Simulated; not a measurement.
# RhNMn3, r2SCAN: a self-consistent calculation at fixed positions

Program: an electronic-structure code (development build), plane waves with its own PAW datasets. The cell is a crystal's, with a point defect. It was generated, and needn't be a real material.

## Input

Lengths are in Å, energies in eV and positions fractional. Keys for the starting density, mixing and convergence are left out.

```yaml
crystal:
  lattice:
    - [3.937609, -0.001139, -0.003162]
    - [-0.001139, 3.94533, 0.000196]
    - [-0.003162, 0.000196, 3.93988]
  atoms:
    - { symbol: Rh, position: [0.984931, 0.017893, 0.006405] }
    - { symbol: "N", position: [0.471667, 0.506158, 0.497678] }
    - { symbol: Mn, position: [0.985207, 0.488285, 0.508459] }
    - { symbol: Mn, position: [0.498987, 0.982154, 0.490575] }
    - { symbol: Mn, position: [0.527664, 0.501359, 0.001775] }
kpoints:
  mp_grid: { grid: [5, 5, 5], shift: [0.5, 0.5, 0.0] }
magnetization:
  spin_polarized: false
scf:
  occupations: { method: fermi_dirac }
  lower_state_search: "off"
hamiltonian:
  pseudopotentials: { kind: paw }
  xc: r2scan
basis:
  ecutwfc: 500
```

## Result

- Free energy: -18510.2474 eV per cell, -3702.0495 eV per atom (its zero depends on the PAW datasets)
- Energy extrapolated to zero smearing: -18510.1088 eV per cell
- Valence electrons: 67
- k-points at the start of the run: 63
- Spin: not polarised

Electrons near each atom are the smooth valence density's integral over a sphere (radii in Å: Rh 1.40, N 1.02, Mn 1.40). The spheres may overlap, only waves up to 11 Å⁻¹ are summed, and the values aren't ionic charges.

| Atom | Electrons |
|---|---|
| Rh 1 | 16.17 |
| N 2 | 5.13 |
| Mn 3 | 14.87 |
| Mn 4 | 14.86 |
| Mn 5 | 14.84 |

Long-wave Fourier components of the smooth valence density, as the integral over the cell of the density times exp(-iG·r), in electrons:

| h k l | d, Å | Re | Im |
|---|---|---|---|
| 0 1 0 | 3.945 | -3.06 | -0.73 |
| 0 0 1 | 3.940 | -2.91 | -0.79 |
| 1 0 0 | 3.938 | -2.80 | 3.66 |
| 0 1 1 | 2.788 | 3.23 | -2.92 |
| 1 -1 0 | 2.788 | 2.83 | 2.00 |
| 0 1 -1 | 2.788 | 3.11 | -0.21 |
| 1 0 -1 | 2.787 | 3.29 | 1.51 |
| 1 1 0 | 2.786 | 3.20 | -4.38 |
| 1 0 1 | 2.783 | 3.27 | 3.25 |
| 1 -1 -1 | 2.277 | 30.3 | -0.66 |
| 1 1 -1 | 2.276 | 30.4 | 0.77 |
| 1 -1 1 | 2.274 | 30.5 | -1.45 |
| 1 1 1 | 2.274 | 30.3 | -0.03 |
| 0 2 0 | 1.973 | 30.1 | 1.00 |

This state isn't known to be the ground state. Spin polarisation was switched off, and a magnetic state may lie much lower.
